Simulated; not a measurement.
# Ta2W4, a composed functional: a self-consistent calculation at fixed positions

Program: an electronic-structure code (development build), plane waves with its own PAW datasets. The cell is a known structure type with other elements put in, then strained and with its atoms displaced. It was generated, and needn't be a real material.

## Input

Lengths are in Å, energies in eV and positions fractional. Keys for the starting density, mixing and convergence are left out.

```yaml
crystal:
  lattice:
    - [0.049283, 3.696783, 3.600484]
    - [3.71421, -0.021158, 3.670924]
    - [3.650285, 3.703299, 0.042767]
  atoms:
    - { symbol: Ta, position: [0.007097, 0.01648, 0.998773] }
    - { symbol: Ta, position: [0.28552, 0.243192, 0.235247] }
    - { symbol: W, position: [0.619044, 0.629976, 0.636026] }
    - { symbol: W, position: [0.114004, 0.647741, 0.633004] }
    - { symbol: W, position: [0.634728, 0.61203, 0.141928] }
    - { symbol: W, position: [0.631581, 0.106212, 0.625569] }
kpoints:
  mp_grid: { grid: [4, 4, 4], shift: [0.0, 0.5, 0.0] }
magnetization:
  spin_polarized: false
scf:
  occupations: { method: fermi_dirac, width: 0.0209 }
  lower_state_search: "off"
hamiltonian:
  pseudopotentials: { kind: paw }
  xc: { exchange: r2scan, correlation: pbesol }
basis:
  ecutwfc: 500
```

## Result

- Free energy: -61550.2379 eV per cell, -10258.3730 eV per atom (its zero depends on the PAW datasets)
- Energy extrapolated to zero smearing: -61550.2349 eV per cell
- Valence electrons: 82
- k-points at the start of the run: 32
- Spin: not polarised

Electrons near each atom are the smooth valence density's integral over a sphere (radii in Å: Ta 1.40, W 1.40). The spheres may overlap, only waves up to 11 Å⁻¹ are summed, and the values aren't ionic charges.

| Atom | Electrons |
|---|---|
| Ta 1 | 11.12 |
| Ta 2 | 11.12 |
| W 3 | 13.01 |
| W 4 | 13.07 |
| W 5 | 13.03 |
| W 6 | 13.04 |

Long-wave Fourier components of the smooth valence density, as its integral over the cell times exp(-iG·r), in electrons:

| h k l | d, Å | Re | Im |
|---|---|---|---|
| 0 1 0 | 4.287 | -3.26 | 5.67 |
| 1 1 1 | 4.254 | -4.87 | -5.84 |
| 0 0 1 | 4.187 | -4.15 | 5.33 |
| 1 0 0 | 4.177 | -6.14 | 5.86 |
| 1 0 1 | 3.711 | 0.71 | 0.64 |
| 0 1 1 | 3.656 | -3.42 | -1.72 |
| 1 1 0 | 3.613 | 0.26 | 0.22 |
| 1 2 1 | 2.611 | 10.7 | -3.85 |
| 1 -1 0 | 2.609 | 10.8 | -1.87 |
| 1 1 2 | 2.599 | 10.8 | 0.67 |
| 0 1 -1 | 2.598 | 10.9 | -3.14 |
| 2 1 1 | 2.579 | 10.3 | -2.85 |
| 1 0 -1 | 2.531 | 10.1 | -2.48 |
| 1 -1 1 | 2.243 | 9.24 | -11.4 |

This state isn't known to be the ground state.
